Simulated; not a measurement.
# O3Cd3H2Cl2Er2, r2SCAN: a self-consistent calculation at fixed positions

Program: an electronic-structure code (development build), plane waves with its own PAW datasets. The cell is a stack of two films. It was generated, and needn't be a real material.

## Input

Lengths are in Å, energies in eV and positions fractional. Keys for the starting density, mixing and convergence are left out.

```yaml
crystal:
  lattice:
    - [3.493984, 0.029545, -0.001827]
    - [1.774289, 3.294729, 0.046977]
    - [-0.009673, 0.274382, 18.033231]
  atoms:
    - { symbol: O, position: [0.199915, 0.351307, 0.126287] }
    - { symbol: O, position: [0.484249, 0.769586, 0.273744] }
    - { symbol: O, position: [0.780103, 0.168116, 0.425574] }
    - { symbol: Cd, position: [0.505603, 0.727121, 0.024798] }
    - { symbol: Cd, position: [0.803248, 0.176853, 0.168769] }
    - { symbol: Cd, position: [0.062138, 0.551912, 0.319041] }
    - { symbol: H, position: [0.151706, 0.983399, 0.763915] }
    - { symbol: H, position: [0.867421, 0.650902, 0.660068] }
    - { symbol: Cl, position: [0.457346, 0.323903, 0.538538] }
    - { symbol: Cl, position: [0.475274, 0.305624, 0.878526] }
    - { symbol: Er, position: [0.195799, 0.996871, 0.636447] }
    - { symbol: Er, position: [0.843251, 0.612238, 0.789078] }
kpoints:
  mp_grid: { grid: [6, 6, 1], shift: [0.0, 0.0, 0.0] }
magnetization:
  spin_polarized: false
scf:
  occupations: { method: fermi_dirac }
  lower_state_search: standard
hamiltonian:
  pseudopotentials: { kind: paw }
  xc: r2scan
basis:
  ecutwfc: 500
```

## Result

- Free energy: -52903.6139 eV per cell, -4408.6345 eV per atom (its zero depends on the PAW datasets)
- Energy extrapolated to zero smearing: -52903.1739 eV per cell
- Valence electrons: 138
- k-points at the start of the run: 20
- Spin: not polarised

Electrons near each atom are the smooth valence density's integral over a sphere (radii in Å: O 0.95, Cd 1.40, H 0.66, Cl 1.28, Er 1.40). The spheres may overlap, only waves up to 11 Å⁻¹ are summed, and the values aren't ionic charges.

| Atom | Electrons |
|---|---|
| O 1 | 5.68 |
| O 2 | 5.63 |
| O 3 | 5.27 |
| Cd 4 | 18.51 |
| Cd 5 | 18.93 |
| Cd 6 | 18.78 |
| H 7 | 0.73 |
| H 8 | 0.73 |
| Cl 9 | 6.22 |
| Cl 10 | 6.35 |
| Er 11 | 20.06 |
| Er 12 | 20.14 |

Long-wave Fourier components of the smooth valence density, as its integral over the cell times exp(-iG·r), in electrons:

| h k l | d, Å | Re | Im |
|---|---|---|---|
| 0 0 1 | 18.027 | 7.70 | -5.46 |
| 0 0 2 | 9.014 | -22.9 | -14.9 |
| 0 0 3 | 6.009 | 8.37 | -3.46 |
| 0 0 4 | 4.507 | -8.29 | -21.9 |
| 0 0 5 | 3.606 | 20.4 | -1.25 |
| 0 1 0 | 3.279 | -8.29 | 6.61 |
| 0 1 1 | 3.243 | -20.9 | 15.1 |
| 0 1 -1 | 3.209 | 2.48 | 1.73 |
| 0 1 2 | 3.111 | -3.47 | -31.8 |
| 1 1 0 | 3.105 | -3.49 | -16.0 |
| 1 1 1 | 3.067 | 15.2 | -19.4 |
| 1 0 0 | 3.062 | 8.13 | 4.46 |
| 1 1 -1 | 3.053 | -17.0 | 1.93 |
| 0 1 -2 | 3.052 | 23.2 | 27.6 |

This state isn't known to be the ground state.
